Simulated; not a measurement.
# Al2Rh2, LDA with spin-orbit coupling: a self-consistent calculation at fixed positions

Program: an electronic-structure code (development build), plane waves with its own PAW datasets. The cell is a known structure type with other elements put in, at an estimated volume. It was generated, and needn't be a real material.

## Input

Lengths are in Å, energies in eV and positions fractional. Keys for the starting density, mixing and convergence are left out.

```yaml
crystal:
  lattice:
    - [2.57911686, 2.57911686, 5.15823372]
    - [5.15823372, 2.57911686, 2.57911686]
    - [2.57911686, 5.15823372, 2.57911686]
  atoms:
    - { symbol: Al, position: [0.0, 0.0, 0.0] }
    - { symbol: Al, position: [0.5, 0.5, 0.5] }
    - { symbol: Rh, position: [0.125, 0.125, 0.125], spin: 1, spin_axis: [0.40825, 0.8165, 0.40825] }
    - { symbol: Rh, position: [0.625, 0.625, 0.625], spin: 1, spin_axis: [0.40825, 0.8165, 0.40825] }
kpoints:
  mp_grid: { grid: [6, 6, 6], shift: [0.5, 0.5, 0.5] }
magnetization:
  noncollinear: true
  spin_orbit: true
scf:
  occupations: { method: fermi_dirac }
hamiltonian:
  pseudopotentials: { kind: paw_fr }
  xc: lda
basis:
  ecutwfc: 420
```

## Result

- Free energy: -13584.9020 eV per cell, -3396.2255 eV per atom (its zero depends on the PAW datasets)
- Energy extrapolated to zero smearing: -13584.8817 eV per cell
- Valence electrons: 40
- k-points at the start of the run: 108
- Spin: spinor wavefunctions, with every site's spin moment under 0.01 μB

Electrons near each atom are the smooth valence density's integral over a sphere (radii in Å: Al 1.40, Rh 1.40). The spheres may overlap, only waves up to 11 Å⁻¹ are summed, and the values aren't ionic charges.

| Atom | Electrons |
|---|---|
| Al 1 | 3.12 |
| Al 2 | 3.12 |
| Rh 3 | 16.65 |
| Rh 4 | 16.65 |

Long-wave Fourier components of the smooth valence density, as its integral over the cell times exp(-iG·r), in electrons:

| h k l | d, Å | Re | Im |
|---|---|---|---|
| 1 0 1 | 2.978 | 1.01 | -21.4 |
| 2 2 2 | 2.978 | 1.01 | 21.4 |
| 0 1 1 | 2.978 | 1.01 | -21.4 |
| 1 1 0 | 2.978 | 1.01 | -21.4 |
| 1 1 2 | 2.579 | -18.2 | 0.00 |
| 2 1 1 | 2.579 | -18.2 | 0.00 |
| 1 2 1 | 2.579 | -18.2 | 0.00 |
| 3 2 3 | 1.824 | 11.2 | 0.00 |
| 2 3 3 | 1.824 | 11.2 | 0.00 |
| 3 3 2 | 1.824 | 11.2 | 0.00 |
| 0 1 -1 | 1.824 | 11.2 | 0.00 |
| 1 0 -1 | 1.824 | 11.2 | 0.00 |
| 1 -1 0 | 1.824 | 11.2 | 0.00 |
| 3 4 3 | 1.555 | -0.39 | -8.20 |

This state isn't known to be the ground state.
